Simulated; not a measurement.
# Lu4I4Br4S, PBEsol: a self-consistent calculation at fixed positions

Program: an electronic-structure code (development build), plane waves with its own PAW datasets. The cell is a crystal's, with a point defect. It was generated, and needn't be a real material.

## Input

Lengths are in Å, energies in eV and positions fractional. Keys for the starting density, mixing and convergence are left out.

```yaml
crystal:
  lattice:
    - [8.369378, -0.038517, -0.045397]
    - [-0.021808, 4.693669, -0.008839]
    - [-0.053133, -0.018272, 9.836542]
  atoms:
    - { symbol: Lu, position: [0.729429, 0.758764, 0.37386] }
    - { symbol: Lu, position: [0.775376, 0.254711, 0.871445] }
    - { symbol: Lu, position: [0.225438, 0.753589, 0.128464] }
    - { symbol: Lu, position: [0.274011, 0.247202, 0.629093] }
    - { symbol: I, position: [0.024645, 0.254019, 0.333267] }
    - { symbol: I, position: [0.47307, 0.731566, 0.832371] }
    - { symbol: I, position: [0.523199, 0.24047, 0.169975] }
    - { symbol: I, position: [0.975604, 0.747943, 0.670064] }
    - { symbol: Br, position: [0.647665, 0.24343, 0.558517] }
    - { symbol: Br, position: [0.860525, 0.74766, 0.063057] }
    - { symbol: Br, position: [0.146539, 0.248916, 0.937649] }
    - { symbol: Br, position: [0.358673, 0.742352, 0.437926] }
    - { symbol: S, position: [0.434265, 0.194982, 0.376608] }
kpoints:
  mp_grid: { grid: [2, 4, 2], shift: [0.0, 0.5, 0.5] }
magnetization:
  spin_polarized: false
scf:
  occupations: { method: fermi_dirac }
  lower_state_search: "off"
hamiltonian:
  pseudopotentials: { kind: paw }
  xc: pbesol
basis:
  ecutwfc: 420
```

## Result

- Free energy: -100011.8596 eV per cell, -7693.2200 eV per atom (its zero depends on the PAW datasets)
- Energy extrapolated to zero smearing: -100011.7124 eV per cell
- Valence electrons: 202
- k-points at the start of the run: 8
- Spin: not polarised

Electrons near each atom are the smooth valence density's integral over a sphere (radii in Å: Lu 1.40, I 1.40, Br 1.40, S 1.32). The spheres may overlap, only waves up to 11 Å⁻¹ are summed, and the values aren't ionic charges.

| Atom | Electrons |
|---|---|
| Lu 1 | 22.61 |
| Lu 2 | 22.59 |
| Lu 3 | 22.59 |
| Lu 4 | 22.66 |
| I 5 | 15.05 |
| I 6 | 15.05 |
| I 7 | 15.26 |
| I 8 | 15.05 |
| Br 9 | 6.12 |
| Br 10 | 6.06 |
| Br 11 | 6.06 |
| Br 12 | 6.23 |
| S 13 | 5.82 |

Long-wave Fourier components of the smooth valence density, as its integral over the cell times exp(-iG·r), in electrons:

| h k l | d, Å | Re | Im |
|---|---|---|---|
| 0 0 1 | 9.836 | -4.33 | -3.68 |
| 1 0 0 | 8.369 | -4.09 | -2.52 |
| 1 0 -1 | 6.408 | -1.92 | -2.59 |
| 1 0 1 | 6.340 | -4.52 | 3.90 |
| 0 0 2 | 4.918 | -17.1 | 5.07 |
| 0 1 0 | 4.694 | 1.45 | -4.20 |
| 1 0 -2 | 4.260 | 60.7 | 4.10 |
| 0 1 -1 | 4.242 | -19.4 | 6.77 |
| 0 1 1 | 4.230 | 15.0 | -1.01 |
| 1 0 2 | 4.220 | -61.0 | -2.56 |
| 2 0 0 | 4.184 | -29.2 | 4.62 |
| 1 -1 0 | 4.110 | 0.25 | -3.95 |
| 1 1 0 | 4.077 | -2.61 | 3.60 |
| 2 0 -1 | 3.866 | 20.3 | 0.16 |

This state isn't known to be the ground state.
